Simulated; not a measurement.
# Si2Rh2Y, a composed functional: a self-consistent calculation at fixed positions

Program: an electronic-structure code (development build), plane waves with its own PAW datasets. The cell is a known structure type with other elements put in, then strained and with its atoms displaced. It was generated, and needn't be a real material.

## Input

Lengths are in Å, energies in eV and positions fractional. Keys for the starting density, mixing and convergence are left out.

```yaml
crystal:
  lattice:
    - [0.069339, 4.052821, 0.041302]
    - [4.070564, 0.069339, -0.010061]
    - [2.08207, 2.01133, -4.819295]
  atoms:
    - { symbol: Si, position: [0.381334, 0.359592, 0.240956] }
    - { symbol: Si, position: [0.616411, 0.639069, 0.753255] }
    - { symbol: Rh, position: [0.742426, 0.272122, 0.499128] }
    - { symbol: Rh, position: [0.207746, 0.73504, 0.504026] }
    - { symbol: "Y", position: [0.98599, 0.970648, 0.019981] }
kpoints:
  mp_grid: { grid: [5, 5, 4], shift: [0.0, 0.5, 0.5] }
magnetization:
  spin_polarized: false
scf:
  occupations: { method: fermi_dirac }
  lower_state_search: "off"
hamiltonian:
  pseudopotentials: { kind: paw }
  xc: { exchange: r2scan, correlation: pbesol }
basis:
  ecutwfc: 500
```

## Result

- Free energy: -18000.8941 eV per cell, -3600.1788 eV per atom (its zero depends on the PAW datasets)
- Energy extrapolated to zero smearing: -18000.8545 eV per cell
- Valence electrons: 53
- k-points at the start of the run: 50
- Spin: not polarised

Electrons near each atom are the smooth valence density's integral over a sphere (radii in Å: Si 1.40, Rh 1.40, Y 1.40). The spheres may overlap, only waves up to 11 Å⁻¹ are summed, and the values aren't ionic charges.

| Atom | Electrons |
|---|---|
| Si 1 | 4.00 |
| Si 2 | 4.07 |
| Rh 3 | 16.69 |
| Rh 4 | 16.70 |
| Y 5 | 8.88 |

Long-wave Fourier components of the smooth valence density, as its integral over the cell times exp(-iG·r), in electrons:

| h k l | d, Å | Re | Im |
|---|---|---|---|
| 0 0 1 | 4.834 | -20.2 | -0.71 |
| 1 0 0 | 3.764 | 6.58 | 0.99 |
| 0 1 1 | 3.758 | 6.21 | 0.25 |
| 0 1 0 | 3.743 | 1.19 | 1.27 |
| 1 0 1 | 3.709 | 1.66 | -0.66 |
| 1 1 1 | 2.921 | -13.4 | -1.77 |
| 1 -1 0 | 2.823 | -13.5 | -4.14 |
| 1 0 -1 | 2.548 | 2.66 | 0.51 |
| 0 1 2 | 2.533 | 3.31 | -0.18 |
| 0 1 -1 | 2.519 | 7.19 | 1.23 |
| 1 1 0 | 2.512 | 21.4 | 3.48 |
| 1 0 2 | 2.497 | 6.16 | -0.45 |
| 1 1 2 | 2.488 | 21.6 | 2.11 |
| 1 -1 -1 | 2.457 | 21.5 | 3.44 |

This state isn't known to be the ground state.
